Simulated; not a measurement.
# SnC2N2S2, BLYP: a self-consistent calculation at fixed positions

Program: an electronic-structure code (development build), plane waves with its own PAW datasets. The cell is a known structure type with other elements put in, at an estimated volume. It was generated, and needn't be a real material.

## Input

Lengths are in Å, energies in eV and positions fractional. Keys for the starting density, mixing and convergence are left out.

```yaml
crystal:
  lattice:
    - [0.0, 3.947021, 0.0]
    - [5.606204, -1.97351, 0.0]
    - [1.688032, 0.0, -6.283136]
  atoms:
    - { symbol: Sn, position: [0.0, 0.0, 0.0] }
    - { symbol: C, position: [0.75861, 0.51722, 0.778] }
    - { symbol: C, position: [0.24139, 0.48278, 0.222] }
    - { symbol: "N", position: [0.85963, 0.71926, 0.82342] }
    - { symbol: "N", position: [0.14037, 0.28074, 0.17658] }
    - { symbol: S, position: [0.6103, 0.2206, 0.7332] }
    - { symbol: S, position: [0.3897, 0.7794, 0.2668] }
kpoints:
  mp_grid: { grid: [5, 4, 3], shift: [0.0, 0.5, 0.0] }
magnetization:
  spin_polarized: false
scf:
  occupations: { method: fermi_dirac }
  lower_state_search: "off"
hamiltonian:
  pseudopotentials: { kind: paw }
  xc: blyp
basis:
  ecutwfc: 420
```

## Result

- Free energy: -9125.1091 eV per cell, -1303.5870 eV per atom (its zero depends on the PAW datasets)
- Energy extrapolated to zero smearing: -9125.1085 eV per cell
- Valence electrons: 44
- k-points at the start of the run: 30
- Spin: not polarised

Electrons near each atom are the smooth valence density's integral over a sphere (radii in Å: Sn 1.40, C 1.06, N 1.02, S 1.32). The spheres may overlap, only waves up to 11 Å⁻¹ are summed, and the values aren't ionic charges.

| Atom | Electrons |
|---|---|
| Sn 1 | 12.36 |
| C 2 | 4.41 |
| C 3 | 4.41 |
| N 4 | 5.20 |
| N 5 | 5.20 |
| S 6 | 5.48 |
| S 7 | 5.48 |

Long-wave Fourier components of the smooth valence density, as its integral over the cell times exp(-iG·r), in electrons:

| h k l | d, Å | Re | Im |
|---|---|---|---|
| 0 0 1 | 6.283 | 16.1 | 0.00 |
| 0 1 0 | 5.414 | 4.88 | 0.00 |
| 0 1 1 | 4.757 | 9.03 | 0.00 |
| 1 -1 0 | 3.708 | 9.48 | 0.00 |
| 1 0 0 | 3.708 | 9.48 | 0.00 |
| 0 1 -1 | 3.659 | 8.43 | 0.00 |
| 1 -1 -1 | 3.326 | -2.24 | 0.00 |
| 1 0 1 | 3.326 | -2.24 | 0.00 |
| 0 0 2 | 3.142 | -5.38 | 0.00 |
| 0 1 2 | 3.087 | 5.81 | 0.00 |
| 1 0 -1 | 3.076 | 23.3 | 0.00 |
| 1 -1 1 | 3.076 | 23.3 | 0.00 |
| 0 2 1 | 2.760 | 10.9 | 0.00 |
| 0 2 0 | 2.707 | 1.25 | 0.00 |

This state isn't known to be the ground state.
